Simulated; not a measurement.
# N2AsCH5, r2SCAN: a self-consistent calculation at fixed positions

Program: an electronic-structure code (development build), plane waves with its own PAW datasets. The system is an isolated atom, molecule or cluster in a periodic box.

## Input

Lengths are in Å, energies in eV and positions fractional. Keys for the starting density, mixing and convergence are left out.

```yaml
crystal:
  lattice:
    - [13.296782, 0.0, 0.0]
    - [0.0, 12.755724, 0.0]
    - [0.0, 0.0, 12.039702]
  atoms:
    - { symbol: "N", position: [0.362018232, 0.439637021, 0.60018302] }
    - { symbol: As, position: [0.381594852, 0.545343267, 0.523351621] }
    - { symbol: "N", position: [0.487062428, 0.545531876, 0.41672719] }
    - { symbol: C, position: [0.579183116, 0.503656141, 0.471205856] }
    - { symbol: H, position: [0.408328636, 0.377373894, 0.592237688] }
    - { symbol: H, position: [0.5032253, 0.622626106, 0.39981698] }
    - { symbol: H, position: [0.637981768, 0.501599403, 0.419260763] }
    - { symbol: H, position: [0.596514773, 0.549933991, 0.54405795] }
    - { symbol: H, position: [0.566997345, 0.421388639, 0.50052401] }
kpoints:
  mp_grid: { grid: [1, 1, 1], shift: [0.0, 0.0, 0.0] }
magnetization:
  spin_polarized: false
scf:
  occupations: { method: fixed }
  lower_state_search: "off"
hamiltonian:
  pseudopotentials: { kind: paw }
  xc: r2scan
basis:
  ecutwfc: 500
```

## Result

- Free energy: -5964.3172 eV per cell, -662.7019 eV per atom (its zero depends on the PAW datasets)
- Valence electrons: 34
- k-points at the start of the run: 1
- Spin: not polarised

Electrons near each atom are the smooth valence density's integral over a sphere (radii in Å: N 1.02, As 1.40, C 1.06, H 0.66). The spheres may overlap, only waves up to 11 Å⁻¹ are summed, and the values aren't ionic charges.

| Atom | Electrons |
|---|---|
| N 1 | 5.18 |
| As 2 | 14.82 |
| N 3 | 5.28 |
| C 4 | 4.75 |
| H 5 | 0.97 |
| H 6 | 0.95 |
| H 7 | 1.01 |
| H 8 | 0.90 |
| H 9 | 0.85 |

Long-wave Fourier components of the smooth valence density, as its integral over the cell times exp(-iG·r), in electrons:

| h k l | d, Å | Re | Im |
|---|---|---|---|
| 1 0 0 | 13.297 | -26.3 | -11.2 |
| 0 1 0 | 12.756 | -31.3 | 3.52 |
| 0 0 1 | 12.040 | -30.6 | 1.69 |
| 1 1 0 | 9.205 | 25.2 | 7.03 |
| 1 -1 0 | 9.205 | 23.2 | 13.3 |
| 1 0 1 | 8.925 | 27.9 | 9.85 |
| 1 0 -1 | 8.925 | 19.4 | 10.1 |
| 0 1 1 | 8.755 | 30.1 | -4.98 |
| 0 1 -1 | 8.755 | 26.5 | -2.10 |
| 1 1 1 | 7.313 | -28.5 | -6.72 |
| 1 1 -1 | 7.313 | -17.8 | -5.44 |
| 1 -1 1 | 7.313 | -22.9 | -11.3 |
| 1 -1 -1 | 7.313 | -18.1 | -12.8 |
| 2 0 0 | 6.648 | 8.72 | 14.3 |

This state isn't known to be the ground state.
